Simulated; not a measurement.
# In8Au4Ca4, PBE: a self-consistent calculation at fixed positions

Program: an electronic-structure code (development build), plane waves with its own PAW datasets. The cell is a slab in vacuum. It was generated, and needn't be a real material.

## Input

Lengths are in Å, energies in eV and positions fractional. Keys for the starting density, mixing and convergence are left out.

```yaml
crystal:
  lattice:
    - [4.544949, 0.0, 0.0]
    - [0.067124, -7.910046, 0.0]
    - [0.0, 0.0, 22.866144]
  atoms:
    - { symbol: In, position: [0.244377, 0.866545, 0.1866] }
    - { symbol: In, position: [0.716237, 0.879138, 0.409092] }
    - { symbol: In, position: [0.216119, 0.420383, 0.041069] }
    - { symbol: In, position: [0.772353, 0.397283, 0.294851] }
    - { symbol: In, position: [0.264466, 0.034178, 0.058872] }
    - { symbol: In, position: [0.654505, 0.96506, 0.284301] }
    - { symbol: In, position: [0.272244, 0.489534, 0.175469] }
    - { symbol: In, position: [0.745825, 0.423369, 0.403867] }
    - { symbol: Au, position: [0.684386, 0.681601, 0.217998] }
    - { symbol: Au, position: [0.201604, 0.636805, 0.443818] }
    - { symbol: Au, position: [0.688074, 0.272486, 0.003153] }
    - { symbol: Au, position: [0.229571, 0.244687, 0.240704] }
    - { symbol: Ca, position: [0.70382, 0.673166, 0.073206] }
    - { symbol: Ca, position: [0.215454, 0.689138, 0.322092] }
    - { symbol: Ca, position: [0.743664, 0.21524, 0.139043] }
    - { symbol: Ca, position: [0.254323, 0.117691, 0.388641] }
kpoints:
  mp_grid: { grid: [4, 3, 1], shift: [0.5, 0.0, 0.0] }
magnetization:
  spin_polarized: false
scf:
  occupations: { method: fermi_dirac }
  lower_state_search: "off"
hamiltonian:
  pseudopotentials: { kind: paw }
  xc: pbe
basis:
  ecutwfc: 420
```

## Result

- Free energy: -104649.2700 eV per cell, -6540.5794 eV per atom (its zero depends on the PAW datasets)
- Energy extrapolated to zero smearing: -104649.1152 eV per cell
- Valence electrons: 220
- k-points at the start of the run: 6
- Spin: not polarised

Electrons near each atom are the smooth valence density's integral over a sphere (radii in Å: In 1.40, Au 1.40, Ca 1.40). The spheres may overlap, only waves up to 11 Å⁻¹ are summed, and the values aren't ionic charges.

| Atom | Electrons |
|---|---|
| In 1 | 11.50 |
| In 2 | 11.48 |
| In 3 | 11.57 |
| In 4 | 11.60 |
| In 5 | 11.39 |
| In 6 | 11.50 |
| In 7 | 11.69 |
| In 8 | 11.52 |
| Au 9 | 18.00 |
| Au 10 | 17.73 |
| Au 11 | 17.80 |
| Au 12 | 17.92 |
| Ca 13 | 8.35 |
| Ca 14 | 8.49 |
| Ca 15 | 8.41 |
| Ca 16 | 8.43 |

Long-wave Fourier components of the smooth valence density, as the integral over the cell of the density times exp(-iG·r), in electrons:

| h k l | d, Å | Re | Im |
|---|---|---|---|
| 0 0 1 | 22.866 | 16.8 | -142 |
| 0 0 2 | 11.433 | -11.3 | 3.15 |
| 0 1 0 | 7.910 | -22.3 | -6.29 |
| 0 0 3 | 7.622 | 14.5 | -21.8 |
| 0 1 1 | 7.475 | 5.69 | -20.4 |
| 0 1 -1 | 7.475 | -3.86 | -41.4 |
| 0 1 2 | 6.505 | -12.5 | -11.7 |
| 0 1 -2 | 6.505 | 0.00 | -10.9 |
| 0 0 4 | 5.716 | 26.6 | 18.9 |
| 0 1 3 | 5.489 | 12.1 | -26.5 |
| 0 1 -3 | 5.489 | -1.84 | -33.9 |
| 0 1 4 | 4.633 | -29.9 | -26.9 |
| 0 1 -4 | 4.633 | 12.4 | -3.88 |
| 0 0 5 | 4.573 | 46.5 | -49.1 |

This state isn't known to be the ground state.
